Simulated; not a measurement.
# PbSe2, PBE with spin-orbit coupling: a self-consistent calculation at fixed positions

Program: an electronic-structure code (development build), plane waves with its own PAW datasets. The cell is a known structure type with other elements put in, then strained and with its atoms displaced. It was generated, and needn't be a real material.

## Input

Lengths are in Å, energies in eV and positions fractional. Keys for the starting density, mixing and convergence are left out.

```yaml
crystal:
  lattice:
    - [3.888901, -0.044053, 0.080028]
    - [-1.982602, 3.512033, 0.073097]
    - [0.128819, 0.210237, 6.436143]
  atoms:
    - { symbol: Pb, position: [0.994164, 0.014124, 0.987028] }
    - { symbol: Se, position: [0.335795, 0.66933, 0.265028] }
    - { symbol: Se, position: [0.693265, 0.347558, 0.737904] }
kpoints:
  mp_grid: { grid: [5, 5, 3], shift: [0.0, 0.0, 0.5] }
magnetization:
  noncollinear: true
  spin_orbit: true
scf:
  occupations: { method: fermi_dirac, width: 0.0124 }
hamiltonian:
  pseudopotentials: { kind: paw_fr }
  xc: pbe
basis:
  ecutwfc: 420
```

## Result

- Free energy: -22883.4288 eV per cell, -7627.8096 eV per atom (its zero depends on the PAW datasets)
- Energy extrapolated to zero smearing: -22883.4281 eV per cell
- Valence electrons: 46
- k-points at the start of the run: 38
- Spin: spinor wavefunctions, with every site's spin moment under 0.01 μB

Electrons near each atom are the smooth valence density's integral over a sphere (radii in Å: Pb 1.40, Se 1.40). The spheres may overlap, only waves up to 11 Å⁻¹ are summed, and the values aren't ionic charges.

| Atom | Electrons |
|---|---|
| Pb 1 | 11.98 |
| Se 2 | 14.82 |
| Se 3 | 14.89 |

Long-wave Fourier components of the smooth valence density, as its integral over the cell times exp(-iG·r), in electrons:

| h k l | d, Å | Re | Im |
|---|---|---|---|
| 0 0 1 | 6.422 | 9.31 | 0.95 |
| 0 1 0 | 3.484 | -4.03 | -0.10 |
| 1 -1 0 | 3.429 | -4.18 | 1.51 |
| 1 0 0 | 3.359 | -1.79 | 1.22 |
| 0 0 2 | 3.211 | -14.5 | 1.70 |
| 0 1 1 | 3.150 | 27.6 | -1.29 |
| 1 0 1 | 3.063 | -11.3 | 2.80 |
| 1 -1 1 | 3.030 | 26.7 | 0.61 |
| 1 -1 -1 | 3.019 | -9.94 | 0.85 |
| 0 1 -1 | 2.981 | -10.0 | -0.48 |
| 1 0 -1 | 2.897 | 27.0 | -1.96 |
| 0 1 2 | 2.442 | 13.0 | -0.05 |
| 1 0 2 | 2.404 | 16.1 | -0.04 |
| 1 -1 2 | 2.349 | 12.3 | 1.23 |

This state isn't known to be the ground state.
